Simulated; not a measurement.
# Tl6Pr2, PBE +U: a self-consistent calculation at fixed positions

Program: an electronic-structure code (development build), plane waves with its own PAW datasets. The cell matches entry 1537772 of the Crystallography Open Database, at 1.021 times its volume per atom.

## Input

Lengths are in Å, energies in eV and positions fractional. Keys for the starting density, mixing and convergence are left out.

```yaml
crystal:
  lattice:
    - [4.78456775, 4.78456775, 0.0]
    - [0.0, 4.78456775, 4.78456775]
    - [4.78456775, 0.0, 4.78456775]
  atoms:
    - { symbol: Tl, position: [0.0, 0.5, 0.0] }
    - { symbol: Tl, position: [0.5, 0.0, 0.5] }
    - { symbol: Tl, position: [0.0, 0.0, 0.5] }
    - { symbol: Tl, position: [0.5, 0.5, 0.0] }
    - { symbol: Tl, position: [0.0, 0.5, 0.5] }
    - { symbol: Tl, position: [0.5, 0.0, 0.0] }
    - { symbol: Pr, position: [0.0, 0.0, 0.0], spin: 2.0 }
    - { symbol: Pr, position: [0.5, 0.5, 0.5], spin: 2.0 }
kpoints:
  mp_grid: { grid: [3, 3, 3], shift: [0.0, 0.0, 0.0] }
magnetization:
  spin_polarized: true
scf:
  occupations: { method: fermi_dirac }
hamiltonian:
  pseudopotentials: { kind: paw }
  xc: pbe
  hubbard:
    projectors: all-electron-ortho-atomic
    sites: [{ species: Pr, l: f, u_eff: 7.07 }]
basis:
  ecutwfc: 420
```

## Result

- Free energy: -82534.8289 eV per cell, -10316.8536 eV per atom (its zero depends on the PAW datasets)
- Energy extrapolated to zero smearing: -82534.7298 eV per cell
- Valence electrons: 104
- k-points at the start of the run: 14 (the crystal's symmetry wasn't imposed)
- Spin: collinear
- Total spin moment of the cell: about 4.5 μB

Electrons near each atom are the smooth valence density's integral over a sphere (radii in Å: Tl 1.40, Pr 1.40). The spheres may overlap, only waves up to 11 Å⁻¹ are summed, and the values aren't ionic charges. The spin moments are the program's own, from other spheres that don't overlap.

| Atom | Electrons | Spin moment, μB |
|---|---|---|
| Tl 1 | 11.33 | 0.01 |
| Tl 2 | 11.33 | 0.01 |
| Tl 3 | 11.33 | 0.01 |
| Tl 4 | 11.33 | 0.01 |
| Tl 5 | 11.33 | 0.02 |
| Tl 6 | 11.33 | 0.01 |
| Pr 7 | 10.37 | 2.09 |
| Pr 8 | 10.37 | 2.09 |

Long-wave Fourier components of the smooth valence density, as its integral over the cell times exp(-iG·r), in electrons:

| h k l | d, Å | Re | Im |
|---|---|---|---|
| 0 1 1 | 4.785 | -1.97 | 0.00 |
| 1 0 1 | 4.785 | -1.96 | 0.00 |
| 1 1 0 | 4.785 | -1.96 | 0.00 |
| 0 1 -1 | 3.383 | -2.72 | 0.00 |
| 1 0 -1 | 3.383 | -2.72 | 0.00 |
| 1 1 2 | 3.383 | -2.72 | 0.00 |
| 1 2 1 | 3.383 | -2.72 | 0.00 |
| 1 -1 0 | 3.383 | -2.72 | 0.00 |
| 2 1 1 | 3.383 | -2.72 | 0.00 |
| 0 0 2 | 2.762 | 47.2 | 0.00 |
| 0 2 0 | 2.762 | 47.2 | 0.00 |
| 2 0 0 | 2.762 | 47.2 | 0.00 |
| 2 2 2 | 2.762 | 47.2 | 0.00 |
| 0 2 2 | 2.392 | 38.4 | 0.00 |

This state isn't known to be the ground state. An open f shell has many self-consistent states, and a run often ends in a higher one.
